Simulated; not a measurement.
# BiAgRb2Cl6, r2SCAN: a self-consistent calculation at fixed positions

Program: an electronic-structure code (development build), plane waves with its own PAW datasets. The cell is a known structure type with other elements put in, at an estimated volume. It was generated, and needn't be a real material.

## Input

Lengths are in Å, energies in eV and positions fractional. Keys for the starting density, mixing and convergence are left out.

```yaml
crystal:
  lattice:
    - [0.0, 5.47319, 5.47319]
    - [5.47319, 0.0, 5.47319]
    - [5.47319, 5.47319, 0.0]
  atoms:
    - { symbol: Bi, position: [0.0, 0.0, 0.0] }
    - { symbol: Ag, position: [0.5, 0.5, 0.5] }
    - { symbol: Rb, position: [0.25, 0.25, 0.25] }
    - { symbol: Rb, position: [0.75, 0.75, 0.75] }
    - { symbol: Cl, position: [0.25055, 0.74945, 0.25055] }
    - { symbol: Cl, position: [0.25055, 0.74945, 0.74945] }
    - { symbol: Cl, position: [0.74945, 0.25055, 0.74945] }
    - { symbol: Cl, position: [0.74945, 0.25055, 0.25055] }
    - { symbol: Cl, position: [0.25055, 0.25055, 0.74945] }
    - { symbol: Cl, position: [0.74945, 0.74945, 0.25055] }
kpoints:
  mp_grid: { grid: [3, 3, 3], shift: [0.0, 0.0, 0.0] }
magnetization:
  spin_polarized: false
scf:
  occupations: { method: fermi_dirac }
  lower_state_search: "off"
hamiltonian:
  pseudopotentials: { kind: paw }
  xc: r2scan
basis:
  ecutwfc: 500
```

## Result

- Free energy: -33087.3403 eV per cell, -3308.7340 eV per atom (its zero depends on the PAW datasets)
- Energy extrapolated to zero smearing: -33087.3403 eV per cell
- Valence electrons: 94
- k-points at the start of the run: 4
- Spin: not polarised

Electrons near each atom are the smooth valence density's integral over a sphere (radii in Å: Bi 1.40, Ag 1.40, Rb 1.40, Cl 1.28). The spheres may overlap, only waves up to 11 Å⁻¹ are summed, and the values aren't ionic charges.

| Atom | Electrons |
|---|---|
| Bi 1 | 12.51 |
| Ag 2 | 17.85 |
| Rb 3 | 7.42 |
| Rb 4 | 7.42 |
| Cl 5 | 6.21 |
| Cl 6 | 6.21 |
| Cl 7 | 6.21 |
| Cl 8 | 6.21 |
| Cl 9 | 6.21 |
| Cl 10 | 6.21 |

Long-wave Fourier components of the smooth valence density, as its integral over the cell times exp(-iG·r), in electrons:

| h k l | d, Å | Re | Im |
|---|---|---|---|
| 0 0 1 | 6.320 | -4.80 | 0.00 |
| 0 1 0 | 6.320 | -4.80 | 0.00 |
| 1 0 0 | 6.320 | -4.80 | 0.00 |
| 1 1 1 | 6.320 | -4.80 | 0.00 |
| 0 1 1 | 5.473 | 26.4 | 0.00 |
| 1 0 1 | 5.473 | 26.4 | 0.00 |
| 1 1 0 | 5.473 | 26.4 | 0.00 |
| 0 1 -1 | 3.870 | 25.6 | 0.00 |
| 1 0 -1 | 3.870 | 25.6 | 0.00 |
| 1 1 2 | 3.870 | 25.6 | 0.00 |
| 1 2 1 | 3.870 | 25.6 | 0.00 |
| 1 -1 0 | 3.870 | 25.6 | 0.00 |
| 2 1 1 | 3.870 | 25.6 | 0.00 |
| 0 1 2 | 3.300 | -4.91 | 0.00 |

This state isn't known to be the ground state.
